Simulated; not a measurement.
# O6Ba2MoMn, PBE +U: a self-consistent calculation at fixed positions

Program: an electronic-structure code (development build), plane waves with its own PAW datasets. The cell is strained, with displaced atoms. It was generated, and needn't be a real material.

## Input

Lengths are in Å, energies in eV and positions fractional. Keys for the starting density, mixing and convergence are left out.

```yaml
crystal:
  lattice:
    - [-0.065236, 4.3185, 4.078471]
    - [4.30394, -0.197587, 4.210822]
    - [4.042229, 4.18914, 0.064124]
  atoms:
    - { symbol: O, position: [0.739816, 0.265467, 0.253843] }
    - { symbol: O, position: [0.257377, 0.737957, 0.261639] }
    - { symbol: O, position: [0.275406, 0.73531, 0.733222] }
    - { symbol: O, position: [0.744635, 0.262194, 0.739377] }
    - { symbol: O, position: [0.25531, 0.249521, 0.748102] }
    - { symbol: O, position: [0.754767, 0.72221, 0.262827] }
    - { symbol: Ba, position: [0.251686, 0.257685, 0.235658] }
    - { symbol: Ba, position: [0.743415, 0.729948, 0.774803] }
    - { symbol: Mo, position: [0.502393, 0.505912, 0.500836] }
    - { symbol: Mn, position: [0.005398, 0.012757, 0.979229] }
kpoints:
  mp_grid: { grid: [4, 4, 4], shift: [0.0, 0.5, 0.0] }
magnetization:
  spin_polarized: false
scf:
  occupations: { method: fermi_dirac }
hamiltonian:
  pseudopotentials: { kind: paw }
  xc: pbe
  hubbard:
    projectors: all-electron-ortho-atomic
    sites:
      - { species: Mn, l: d, u_eff: 6.83 }
      - { species: Mo, l: d, u_eff: 1.77 }
basis:
  ecutwfc: 420
```

## Result

- Free energy: -24158.0939 eV per cell, -2415.8094 eV per atom (its zero depends on the PAW datasets)
- Energy extrapolated to zero smearing: -24158.0437 eV per cell
- Valence electrons: 85
- k-points at the start of the run: 32
- Spin: not polarised

Electrons near each atom are the smooth valence density's integral over a sphere (radii in Å: O 0.95, Ba 1.40, Mo 1.40, Mn 1.40). The spheres may overlap, only waves up to 11 Å⁻¹ are summed, and the values aren't ionic charges.

| Atom | Electrons |
|---|---|
| O 1 | 5.61 |
| O 2 | 5.59 |
| O 3 | 5.65 |
| O 4 | 5.61 |
| O 5 | 5.63 |
| O 6 | 5.65 |
| Ba 7 | 7.35 |
| Ba 8 | 7.36 |
| Mo 9 | 12.95 |
| Mn 10 | 14.19 |

Eigenvalues of the Hubbard occupation matrices (for one spin):

- Mo 9 4d: 0.40 0.40 0.40 0.41 0.46
- Mn 10 3d: 0.09 0.12 0.53 0.99 0.99

Long-wave Fourier components of the smooth valence density, as its integral over the cell times exp(-iG·r), in electrons:

| h k l | d, Å | Re | Im |
|---|---|---|---|
| 0 1 0 | 5.098 | -2.02 | -0.81 |
| 1 0 0 | 4.884 | 0.05 | -0.20 |
| 1 1 1 | 4.801 | 0.66 | 0.73 |
| 0 0 1 | 4.697 | 1.57 | 1.61 |
| 1 0 1 | 4.343 | 21.3 | 0.50 |
| 0 1 1 | 4.193 | 21.4 | 0.27 |
| 1 1 0 | 4.109 | 21.3 | -3.66 |
| 1 -1 0 | 3.138 | 16.6 | -0.14 |
| 1 2 1 | 3.005 | 15.8 | -1.97 |
| 0 1 -1 | 3.005 | 15.4 | -3.47 |
| 2 1 1 | 2.965 | 15.3 | -0.77 |
| 1 1 2 | 2.908 | 14.9 | 0.71 |
| 1 0 -1 | 2.869 | 14.7 | -0.72 |
| 1 -1 1 | 2.676 | 3.13 | 1.68 |

This state isn't known to be the ground state.
